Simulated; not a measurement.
# AlHg, r2SCAN: a self-consistent calculation at fixed positions

Program: an electronic-structure code (development build), plane waves with its own PAW datasets. The cell is a known structure type with other elements put in, then strained and with its atoms displaced. It was generated, and needn't be a real material.

## Input

Lengths are in Å, energies in eV and positions fractional. Keys for the starting density, mixing and convergence are left out.

```yaml
crystal:
  lattice:
    - [3.264353, 0.00473, 0.002122]
    - [-1.628081, 2.824914, 0.038497]
    - [-1.628204, 0.996191, 3.988877]
  atoms:
    - { symbol: Al, position: [0.489671, 0.487948, 0.485039] }
    - { symbol: Hg, position: [0.997365, 0.989837, 0.999905] }
kpoints:
  mp_grid: { grid: [6, 7, 5], shift: [0.0, 0.0, 0.5] }
magnetization:
  spin_polarized: false
scf:
  occupations: { method: fermi_dirac, width: 0.1074 }
  lower_state_search: "off"
hamiltonian:
  pseudopotentials: { kind: paw }
  xc: r2scan
basis:
  ecutwfc: 500
```

## Result

- Free energy: -14367.8648 eV per cell, -7183.9324 eV per atom (its zero depends on the PAW datasets)
- Energy extrapolated to zero smearing: -14367.8543 eV per cell
- Valence electrons: 23
- k-points at the start of the run: 106
- Spin: not polarised

Electrons near each atom are the smooth valence density's integral over a sphere (radii in Å: Al 1.40, Hg 1.40). The spheres may overlap, only waves up to 11 Å⁻¹ are summed, and the values aren't ionic charges.

| Atom | Electrons |
|---|---|
| Al 1 | 2.06 |
| Hg 2 | 18.83 |

Long-wave Fourier components of the smooth valence density, as its integral over the cell times exp(-iG·r), in electrons:

| h k l | d, Å | Re | Im |
|---|---|---|---|
| 0 0 1 | 3.976 | 14.0 | -0.10 |
| 1 0 0 | 2.763 | 11.3 | 0.17 |
| 1 -1 -1 | 2.755 | 11.3 | -0.52 |
| 0 1 0 | 2.733 | 11.2 | 0.71 |
| 0 1 1 | 2.582 | 11.0 | 0.72 |
| 1 0 -1 | 2.542 | 10.8 | 0.17 |
| 1 -1 0 | 2.539 | 10.7 | -0.51 |
| 1 0 1 | 2.068 | 7.96 | 0.11 |
| 1 -1 -2 | 2.063 | 7.92 | -0.36 |
| 0 1 -1 | 2.023 | 7.65 | 0.50 |
| 0 0 2 | 1.988 | 7.41 | -0.03 |
| 0 1 2 | 1.849 | 6.88 | 0.47 |
| 1 -1 1 | 1.811 | 6.65 | -0.30 |
| 1 0 -2 | 1.810 | 6.66 | 0.09 |

This state isn't known to be the ground state.
